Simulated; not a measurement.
# Ba2FeMoH6, r2SCAN: a self-consistent calculation at fixed positions

Program: an electronic-structure code (development build), plane waves with its own PAW datasets. The cell is a known structure type with other elements put in, then strained and with its atoms displaced. It was generated, and needn't be a real material.

## Input

Lengths are in Å, energies in eV and positions fractional. Keys for the starting density, mixing and convergence are left out.

```yaml
crystal:
  lattice:
    - [-0.006119, 3.945539, 3.935844]
    - [3.965229, -0.021721, 3.951446]
    - [3.950962, 3.946874, -0.007454]
  atoms:
    - { symbol: Ba, position: [0.23306, 0.247062, 0.232734] }
    - { symbol: Ba, position: [0.79277, 0.711164, 0.741821] }
    - { symbol: Fe, position: [0.442629, 0.503388, 0.52609] }
    - { symbol: Mo, position: [0.031397, 0.997819, 0.007822] }
    - { symbol: H, position: [0.753318, 0.232999, 0.246661] }
    - { symbol: H, position: [0.170859, 0.757836, 0.236973] }
    - { symbol: H, position: [0.227787, 0.771303, 0.765768] }
    - { symbol: H, position: [0.731508, 0.249387, 0.754819] }
    - { symbol: H, position: [0.289703, 0.196363, 0.75703] }
    - { symbol: H, position: [0.750557, 0.7579, 0.238714] }
kpoints:
  mp_grid: { grid: [4, 4, 4], shift: [0.0, 0.0, 0.5] }
magnetization:
  spin_polarized: false
scf:
  occupations: { method: cold, width: 0.0164 }
  lower_state_search: "off"
hamiltonian:
  pseudopotentials: { kind: paw }
  xc: r2scan
basis:
  ecutwfc: 500
```

## Result

- Free energy: -21476.1281 eV per cell, -2147.6128 eV per atom (its zero depends on the PAW datasets)
- Energy extrapolated to zero smearing: -21476.1281 eV per cell
- Valence electrons: 56
- k-points at the start of the run: 32
- Spin: not polarised

Electrons near each atom are the smooth valence density's integral over a sphere (radii in Å: Ba 1.40, Fe 1.40, Mo 1.40, H 0.66). The spheres may overlap, only waves up to 11 Å⁻¹ are summed, and the values aren't ionic charges.

| Atom | Electrons |
|---|---|
| Ba 1 | 7.45 |
| Ba 2 | 7.46 |
| Fe 3 | 15.26 |
| Mo 4 | 13.02 |
| H 5 | 0.67 |
| H 6 | 0.83 |
| H 7 | 0.68 |
| H 8 | 0.64 |
| H 9 | 0.71 |
| H 10 | 0.64 |

Long-wave Fourier components of the smooth valence density, as its integral over the cell times exp(-iG·r), in electrons:

| h k l | d, Å | Re | Im |
|---|---|---|---|
| 0 1 0 | 4.587 | -3.66 | 0.34 |
| 0 0 1 | 4.565 | -2.08 | 1.72 |
| 1 0 0 | 4.563 | 0.23 | -6.99 |
| 1 1 1 | 4.553 | -3.69 | -4.93 |
| 0 1 1 | 3.961 | 14.2 | -4.60 |
| 1 0 1 | 3.957 | 14.0 | -0.61 |
| 1 1 0 | 3.947 | 13.3 | 2.56 |
| 1 -1 0 | 2.807 | 21.4 | 0.47 |
| 0 1 -1 | 2.803 | 22.6 | 2.33 |
| 1 2 1 | 2.799 | 22.3 | 1.79 |
| 1 0 -1 | 2.793 | 20.9 | 3.99 |
| 1 1 2 | 2.792 | 22.3 | -1.11 |
| 2 1 1 | 2.787 | 20.5 | 2.31 |
| 0 2 1 | 2.394 | -3.11 | 2.38 |

This state isn't known to be the ground state.
